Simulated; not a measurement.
# Ag2Yb2, PBEsol: a self-consistent calculation at fixed positions

Program: an electronic-structure code (development build), plane waves with its own PAW datasets. The cell matches entry 2310067 of the Crystallography Open Database, at 0.971 times its volume per atom.

## Input

Lengths are in Å, energies in eV and positions fractional. Keys for the starting density, mixing and convergence are left out.

```yaml
crystal:
  lattice:
    - [3.64334614, 0.0, 0.0]
    - [0.0, 7.28669228, 0.0]
    - [0.0, 0.0, 3.64334614]
  atoms:
    - { symbol: Ag, position: [0.0, 0.0, 0.0] }
    - { symbol: Ag, position: [0.0, 0.5, 0.0] }
    - { symbol: Yb, position: [0.5, 0.25, 0.5] }
    - { symbol: Yb, position: [0.5, 0.75, 0.5] }
kpoints:
  mp_grid: { grid: [5, 3, 5], shift: [0.0, 0.5, 0.0] }
magnetization:
  spin_polarized: false
scf:
  occupations: { method: fermi_dirac, width: 0.1338 }
hamiltonian:
  pseudopotentials: { kind: paw }
  xc: pbesol
basis:
  ecutwfc: 420
```

## Result

- Free energy: -42398.9492 eV per cell, -10599.7373 eV per atom (its zero depends on the PAW datasets)
- Energy extrapolated to zero smearing: -42398.7345 eV per cell
- Valence electrons: 86
- k-points at the start of the run: 12
- Spin: not polarised

Electrons near each atom are the smooth valence density's integral over a sphere (radii in Å: Ag 1.40, Yb 1.40). The spheres may overlap, only waves up to 11 Å⁻¹ are summed, and the values aren't ionic charges.

| Atom | Electrons |
|---|---|
| Ag 1 | 18.10 |
| Ag 2 | 18.10 |
| Yb 3 | 22.00 |
| Yb 4 | 22.00 |

Long-wave Fourier components of the smooth valence density, as its integral over the cell times exp(-iG·r), in electrons:

| h k l | d, Å | Re | Im |
|---|---|---|---|
| 0 0 1 | 3.643 | -7.74 | 0.00 |
| 0 2 0 | 3.643 | -7.74 | 0.00 |
| 1 0 0 | 3.643 | -7.74 | 0.00 |
| 0 2 1 | 2.576 | 51.9 | 0.00 |
| 0 2 -1 | 2.576 | 51.9 | 0.00 |
| 1 0 1 | 2.576 | 51.9 | 0.00 |
| 1 0 -1 | 2.576 | 51.9 | 0.00 |
| 1 2 0 | 2.576 | 51.9 | 0.00 |
| 1 -2 0 | 2.576 | 51.9 | 0.00 |
| 1 2 1 | 2.103 | -7.53 | 0.00 |
| 1 2 -1 | 2.103 | -7.53 | 0.00 |
| 1 -2 1 | 2.103 | -7.53 | 0.00 |
| 1 -2 -1 | 2.103 | -7.53 | 0.00 |
| 0 0 2 | 1.822 | 35.8 | 0.00 |

This state isn't known to be the ground state.
